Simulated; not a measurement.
# Br6C2H2, r2SCAN with spin-orbit coupling: a self-consistent calculation at fixed positions

Program: an electronic-structure code (development build), plane waves with its own PAW datasets. The cell matches entry 1504396 of the Crystallography Open Database, at 1.048 times its volume per atom.

## Input

Lengths are in Å, energies in eV and positions fractional. Keys for the starting density, mixing and convergence are left out.

```yaml
crystal:
  lattice:
    - [3.211432, 5.562361, 0.0]
    - [-3.211432, 5.562361, 0.0]
    - [0.0, 0.0, 7.400175]
  atoms:
    - { symbol: Br, position: [0.69118, 0.94259, 0.0] }
    - { symbol: Br, position: [0.05741, 0.63377, 0.5] }
    - { symbol: Br, position: [0.36623, 0.69118, 0.0] }
    - { symbol: Br, position: [0.30882, 0.05741, 0.5] }
    - { symbol: Br, position: [0.94259, 0.36623, 0.0] }
    - { symbol: Br, position: [0.63377, 0.30882, 0.5] }
    - { symbol: C, position: [0.6667, 0.6666, 0.084] }
    - { symbol: C, position: [0.3334, 0.3333, 0.584] }
    - { symbol: H, position: [0.6667, 0.6666, 0.232] }
    - { symbol: H, position: [0.3334, 0.3333, 0.732] }
kpoints:
  mp_grid: { grid: [3, 3, 3], shift: [0.0, 0.0, 0.5] }
magnetization:
  noncollinear: true
  spin_orbit: true
scf:
  occupations: { method: methfessel_paxton, width: 0.0787 }
hamiltonian:
  pseudopotentials: { kind: paw_fr }
  xc: r2scan
basis:
  ecutwfc: 500
```

## Result

- Free energy: -17271.3716 eV per cell, -1727.1372 eV per atom (its zero depends on the PAW datasets)
- Energy extrapolated to zero smearing: -17271.3716 eV per cell
- Valence electrons: 52
- k-points at the start of the run: 14
- Spin: spinor wavefunctions, with every site's spin moment under 0.01 μB

Electrons near each atom are the smooth valence density's integral over a sphere (radii in Å: Br 1.40, C 1.06, H 0.66). The spheres may overlap, only waves up to 11 Å⁻¹ are summed, and the values aren't ionic charges.

| Atom | Electrons |
|---|---|
| Br 1 | 6.15 |
| Br 2 | 6.15 |
| Br 3 | 6.16 |
| Br 4 | 6.16 |
| Br 5 | 6.16 |
| Br 6 | 6.16 |
| C 7 | 3.98 |
| C 8 | 3.98 |
| H 9 | 0.86 |
| H 10 | 0.86 |

Long-wave Fourier components of the smooth valence density, as its integral over the cell times exp(-iG·r), in electrons:

| h k l | d, Å | Re | Im |
|---|---|---|---|
| 0 1 0 | 5.562 | -5.10 | 0.00 |
| 1 0 0 | 5.562 | -5.10 | 0.00 |
| 1 1 0 | 5.562 | -5.10 | 0.00 |
| 0 1 1 | 4.446 | 3.78 | 9.56 |
| 0 1 -1 | 4.446 | -3.78 | 9.56 |
| 1 0 1 | 4.446 | 3.78 | 9.56 |
| 1 0 -1 | 4.446 | -3.78 | 9.56 |
| 1 1 1 | 4.446 | -3.78 | -9.56 |
| 1 1 -1 | 4.446 | 3.78 | -9.56 |
| 0 0 2 | 3.700 | 24.0 | -5.23 |
| 1 -1 0 | 3.211 | -2.68 | 0.00 |
| 1 2 0 | 3.211 | -2.68 | 0.00 |
| 2 1 0 | 3.211 | -2.68 | 0.00 |
| 0 1 2 | 3.081 | -1.06 | 2.02 |

This state isn't known to be the ground state.
